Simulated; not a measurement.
# O2, PBE: a self-consistent calculation at fixed positions

Program: an electronic-structure code (development build), plane waves with its own PAW datasets. The system is an isolated atom, molecule or cluster in a periodic box.

## Input

Lengths are in Å, energies in eV and positions fractional. Keys for the starting density, mixing and convergence are left out.

```yaml
crystal:
  lattice:
    - [8.729143, 0.0, 0.0]
    - [0.0, 12.073805, 0.0]
    - [0.0, 0.0, 11.357031]
  atoms:
    - { symbol: O, position: [0.49928, 0.986566, 0.139809] }
    - { symbol: O, position: [0.488429, 0.016386, 0.264645] }
kpoints:
  mp_grid: { grid: [1, 1, 1], shift: [0.0, 0.0, 0.0] }
magnetization:
  spin_polarized: false
scf:
  occupations: { method: fermi_dirac, width: 0.1362 }
  lower_state_search: "off"
hamiltonian:
  pseudopotentials: { kind: paw }
  xc: pbe
basis:
  ecutwfc: 420
```

## Result

- Free energy: -1127.9241 eV per cell, -563.9620 eV per atom (its zero depends on the PAW datasets)
- Energy extrapolated to zero smearing: -1127.7353 eV per cell
- Valence electrons: 12
- k-points at the start of the run: 1
- Spin: not polarised

Electrons near each atom are the smooth valence density's integral over a sphere (radii in Å: O 0.95). The spheres may overlap, only waves up to 11 Å⁻¹ are summed, and the values aren't ionic charges.

| Atom | Electrons |
|---|---|
| O 1 | 5.31 |
| O 2 | 5.31 |

Long-wave Fourier components of the smooth valence density, as its integral over the cell times exp(-iG·r), in electrons:

| h k l | d, Å | Re | Im |
|---|---|---|---|
| 0 1 0 | 12.074 | 11.7 | -0.11 |
| 0 0 1 | 11.357 | 3.19 | -10.3 |
| 1 0 0 | 8.729 | -11.4 | -0.44 |
| 0 1 1 | 8.272 | 2.89 | -9.67 |
| 0 1 -1 | 8.272 | 3.32 | 10.4 |
| 1 1 0 | 7.074 | -11.2 | -0.33 |
| 1 -1 0 | 7.074 | -11.1 | -0.53 |
| 1 0 1 | 6.921 | -3.47 | 9.86 |
| 1 0 -1 | 6.921 | -2.63 | -9.82 |
| 0 2 0 | 6.037 | 10.7 | -0.20 |
| 1 1 1 | 6.005 | -3.17 | 9.28 |
| 1 1 -1 | 6.005 | -2.76 | -9.92 |
| 1 -1 1 | 6.005 | -3.59 | 9.89 |
| 1 -1 -1 | 6.005 | -2.36 | -9.16 |

This state isn't known to be the ground state.
